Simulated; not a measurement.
# Cl4CoCs2, a composed functional: a self-consistent calculation at fixed positions

Program: an electronic-structure code (development build), plane waves with its own PAW datasets. The cell is a known structure type with other elements put in, then strained and with its atoms displaced. It was generated, and needn't be a real material.

## Input

Lengths are in Å, energies in eV and positions fractional. Keys for the starting density, mixing and convergence are left out.

```yaml
crystal:
  lattice:
    - [-0.165159, 5.330627, 0.001276]
    - [5.470752, -0.165159, -0.081008]
    - [2.781304, 2.58071, -8.307677]
  atoms:
    - { symbol: Cl, position: [0.161471, 0.152109, 0.677515] }
    - { symbol: Cl, position: [0.82853, 0.852383, 0.309951] }
    - { symbol: Co, position: [0.070636, 0.986111, 0.992692] }
    - { symbol: Cs, position: [0.312422, 0.328715, 0.311958] }
    - { symbol: Cs, position: [0.658007, 0.650036, 0.696502] }
    - { symbol: Cl, position: [0.035261, 0.48488, 0.98238] }
    - { symbol: Cl, position: [0.498166, 0.029677, 0.976428] }
kpoints:
  mp_grid: { grid: [2, 2, 1], shift: [0, 0, 0] }
magnetization:
  spin_polarized: false
scf:
  occupations: { method: fermi_dirac }
hamiltonian:
  pseudopotentials: { kind: paw }
  xc:
    exchange: pbe
    correlation: pbe
    exx: { coeff: 0.411, omega: 0.147 }
basis:
  ecutwfc: 420
```

## Result

The hybrid ran on the mesh above. Its free energy and density were then corrected to a 4×4×2 mesh, by adding the change that a PBE run showed between the two meshes.

- Free energy: -20812.3467 eV per cell, -2973.1924 eV per atom (its zero depends on the PAW datasets)
- Valence electrons: 63
- k-points at the start of the run: 4
- Spin: not polarised

Electrons near each atom are the smooth valence density's integral over a sphere (radii in Å: Cl 1.28, Co 1.39, Cs 1.40). The spheres may overlap, only waves up to 11 Å⁻¹ are summed, and the values aren't ionic charges.

| Atom | Electrons |
|---|---|
| Cl 1 | 6.23 |
| Cl 2 | 6.21 |
| Co 3 | 15.86 |
| Cs 4 | 6.70 |
| Cs 5 | 6.70 |
| Cl 6 | 6.15 |
| Cl 7 | 6.27 |

Long-wave Fourier components of the smooth valence density, as its integral over the cell times exp(-iG·r), in electrons:

| h k l | d, Å | Re | Im |
|---|---|---|---|
| 0 0 1 | 8.265 | 18.4 | 2.36 |
| 0 1 1 | 5.233 | 13.4 | 0.43 |
| 0 1 0 | 5.139 | 15.1 | -0.81 |
| 1 0 1 | 5.068 | 12.6 | -7.41 |
| 1 0 0 | 5.066 | 13.5 | -8.08 |
| 0 0 2 | 4.133 | 9.49 | 3.66 |
| 0 1 2 | 3.939 | 13.0 | 0.98 |
| 1 -1 0 | 3.934 | 21.4 | -5.87 |
| 1 0 2 | 3.830 | 12.2 | -6.95 |
| 1 0 -1 | 3.827 | 11.2 | -6.33 |
| 0 1 -1 | 3.821 | 12.8 | 0.40 |
| 1 1 1 | 3.700 | 21.2 | -2.42 |
| 1 -1 -1 | 3.582 | -5.10 | -5.99 |
| 1 -1 1 | 3.523 | -1.49 | -7.08 |

A later search on this cell and these settings reached a state 10 meV per atom lower, so the state above isn't the ground state.
